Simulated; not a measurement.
# N4Br4H16, a composed functional: a self-consistent calculation at fixed positions

Program: an electronic-structure code (development build), plane waves with its own PAW datasets. The cell is strained, with displaced atoms. It was generated, and needn't be a real material.

## Input

Lengths are in Å, energies in eV and positions fractional. Keys for the starting density, mixing and convergence are left out.

```yaml
crystal:
  lattice:
    - [3.977573, 0.008897, -3.964996]
    - [0.007329, 7.975413, -0.010465]
    - [3.983575, -0.001568, 3.970998]
  atoms:
    - { symbol: "N", position: [0.001133, 0.015287, 0.98636] }
    - { symbol: "N", position: [0.979039, 0.491543, 0.023884] }
    - { symbol: "N", position: [0.494085, 0.019388, 0.489038] }
    - { symbol: "N", position: [0.500902, 0.505351, 0.520118] }
    - { symbol: Br, position: [0.984359, 0.231168, 0.47455] }
    - { symbol: Br, position: [0.989775, 0.722077, 0.503785] }
    - { symbol: Br, position: [0.490091, 0.254797, 0.998458] }
    - { symbol: Br, position: [0.512995, 0.747055, 0.00537] }
    - { symbol: H, position: [0.023679, 0.093135, 0.141979] }
    - { symbol: H, position: [0.992759, 0.586394, 0.129071] }
    - { symbol: H, position: [0.497162, 0.066605, 0.652982] }
    - { symbol: H, position: [0.526821, 0.572355, 0.653199] }
    - { symbol: H, position: [0.131754, 0.426889, 0.007302] }
    - { symbol: H, position: [0.153521, 0.929756, 0.015666] }
    - { symbol: H, position: [0.631857, 0.408523, 0.508662] }
    - { symbol: H, position: [0.658924, 0.937266, 0.473403] }
    - { symbol: H, position: [0.350128, 0.416182, 0.49347] }
    - { symbol: H, position: [0.345421, 0.916387, 0.488917] }
    - { symbol: H, position: [0.851116, 0.430658, 0.010731] }
    - { symbol: H, position: [0.833323, 0.92664, 0.970414] }
    - { symbol: H, position: [0.995017, 0.07053, 0.847868] }
    - { symbol: H, position: [0.012764, 0.570186, 0.873769] }
    - { symbol: H, position: [0.510245, 0.082416, 0.325416] }
    - { symbol: H, position: [0.490973, 0.570312, 0.346389] }
kpoints:
  mp_grid: { grid: [3, 3, 3], shift: [0.0, 0.0, 0.0] }
magnetization:
  spin_polarized: false
scf:
  occupations: { method: cold, width: 0.0659 }
  lower_state_search: "off"
hamiltonian:
  pseudopotentials: { kind: paw }
  xc: { exchange: { slater: 0.57, b88: 0.43 }, correlation: lyp }
basis:
  ecutwfc: 420
```

## Result

- Free energy: -12614.0874 eV per cell, -525.5870 eV per atom (its zero depends on the PAW datasets)
- Energy extrapolated to zero smearing: -12614.0874 eV per cell
- Valence electrons: 64
- k-points at the start of the run: 14
- Spin: not polarised

Electrons near each atom are the smooth valence density's integral over a sphere (radii in Å: N 1.02, Br 1.40, H 0.66). The spheres may overlap, only waves up to 11 Å⁻¹ are summed, and the values aren't ionic charges.

| Atom | Electrons |
|---|---|
| N 1 | 5.54 |
| N 2 | 5.84 |
| N 3 | 5.43 |
| N 4 | 5.55 |
| Br 5 | 6.09 |
| Br 6 | 6.06 |
| Br 7 | 6.09 |
| Br 8 | 6.07 |
| H 9 | 0.83 |
| H 10 | 1.04 |
| H 11 | 0.97 |
| H 12 | 1.11 |
| H 13 | 0.96 |
| H 14 | 0.78 |
| H 15 | 0.85 |
| H 16 | 0.75 |
| H 17 | 0.76 |
| H 18 | 0.69 |
| H 19 | 1.26 |
| H 20 | 0.68 |
| H 21 | 1.21 |
| H 22 | 0.85 |
| H 23 | 0.86 |
| H 24 | 0.78 |

Long-wave Fourier components of the smooth valence density, as its integral over the cell times exp(-iG·r), in electrons:

| h k l | d, Å | Re | Im |
|---|---|---|---|
| 0 1 0 | 7.975 | -0.66 | -1.40 |
| 0 0 1 | 5.625 | 0.34 | -1.14 |
| 1 0 0 | 5.616 | 0.00 | 1.49 |
| 1 1 0 | 4.599 | -0.61 | -1.01 |
| 0 1 -1 | 4.598 | 0.79 | -0.26 |
| 0 1 1 | 4.595 | -0.84 | -0.11 |
| 1 -1 0 | 4.585 | 0.49 | -0.58 |
| 0 2 0 | 3.988 | 5.02 | -4.02 |
| 1 0 1 | 3.981 | 4.92 | -0.84 |
| 1 0 -1 | 3.968 | 5.05 | 0.83 |
| 1 1 1 | 3.564 | -1.55 | 0.19 |
| 1 -1 1 | 3.559 | 1.50 | 2.38 |
| 1 1 -1 | 3.556 | 0.29 | -3.16 |
| 1 -1 -1 | 3.549 | 0.08 | -1.31 |

This state isn't known to be the ground state.
